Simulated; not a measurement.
# Fe2N4C2, r2SCAN: a self-consistent calculation at fixed positions

Program: an electronic-structure code (development build), plane waves with its own PAW datasets. The cell is strained, with displaced atoms. It was generated, and needn't be a real material.

## Input

Lengths are in Å, energies in eV and positions fractional. Keys for the starting density, mixing and convergence are left out.

```yaml
crystal:
  lattice:
    - [1.607609, 2.813646, -0.012932]
    - [-1.640661, 2.832729, -0.005627]
    - [-0.021008, -0.030816, 9.43302]
  atoms:
    - { symbol: Fe, position: [0.002779, 0.99461, 0.499336] }
    - { symbol: Fe, position: [0.002111, 0.002214, 0.005474] }
    - { symbol: "N", position: [0.655803, 0.680317, 0.377571] }
    - { symbol: "N", position: [0.331665, 0.347433, 0.884945] }
    - { symbol: "N", position: [0.677666, 0.651053, 0.122842] }
    - { symbol: "N", position: [0.331651, 0.335991, 0.620109] }
    - { symbol: C, position: [0.665859, 0.671029, 0.254256] }
    - { symbol: C, position: [0.325183, 0.340548, 0.752423] }
kpoints:
  mp_grid: { grid: [6, 6, 2], shift: [0.0, 0.5, 0.5] }
magnetization:
  spin_polarized: false
scf:
  occupations: { method: fermi_dirac, width: 0.0877 }
  lower_state_search: "off"
hamiltonian:
  pseudopotentials: { kind: paw }
  xc: r2scan
basis:
  ecutwfc: 500
```

## Result

- Free energy: -11010.9476 eV per cell, -1376.3685 eV per atom (its zero depends on the PAW datasets)
- Energy extrapolated to zero smearing: -11010.9422 eV per cell
- Valence electrons: 60
- k-points at the start of the run: 36
- Spin: not polarised

Electrons near each atom are the smooth valence density's integral over a sphere (radii in Å: Fe 1.40, N 1.02, C 1.06). The spheres may overlap, only waves up to 11 Å⁻¹ are summed, and the values aren't ionic charges.

| Atom | Electrons |
|---|---|
| Fe 1 | 15.43 |
| Fe 2 | 15.47 |
| N 3 | 5.50 |
| N 4 | 5.29 |
| N 5 | 5.33 |
| N 6 | 5.30 |
| C 7 | 5.41 |
| C 8 | 5.06 |

Long-wave Fourier components of the smooth valence density, as the integral over the cell of the density times exp(-iG·r), in electrons:

| h k l | d, Å | Re | Im |
|---|---|---|---|
| 0 0 1 | 9.433 | 0.06 | -0.81 |
| 0 0 2 | 4.716 | 22.4 | -0.63 |
| 0 0 3 | 3.144 | 0.26 | -0.94 |
| 0 1 0 | 2.830 | 13.2 | 0.49 |
| 1 1 0 | 2.823 | 13.8 | -0.04 |
| 1 0 0 | 2.801 | 13.6 | -0.39 |
| 0 1 1 | 2.711 | 9.98 | -1.39 |
| 0 1 -1 | 2.710 | -11.0 | -0.17 |
| 1 1 -1 | 2.709 | 11.0 | -0.15 |
| 1 1 1 | 2.700 | -10.5 | -0.46 |
| 1 0 -1 | 2.691 | -10.4 | 0.26 |
| 1 0 1 | 2.680 | 10.8 | -0.13 |
| 1 1 -2 | 2.429 | 21.3 | 0.84 |
| 0 1 2 | 2.427 | 20.7 | -0.55 |

This state isn't known to be the ground state. Spin polarisation was switched off, and a magnetic state may lie much lower.
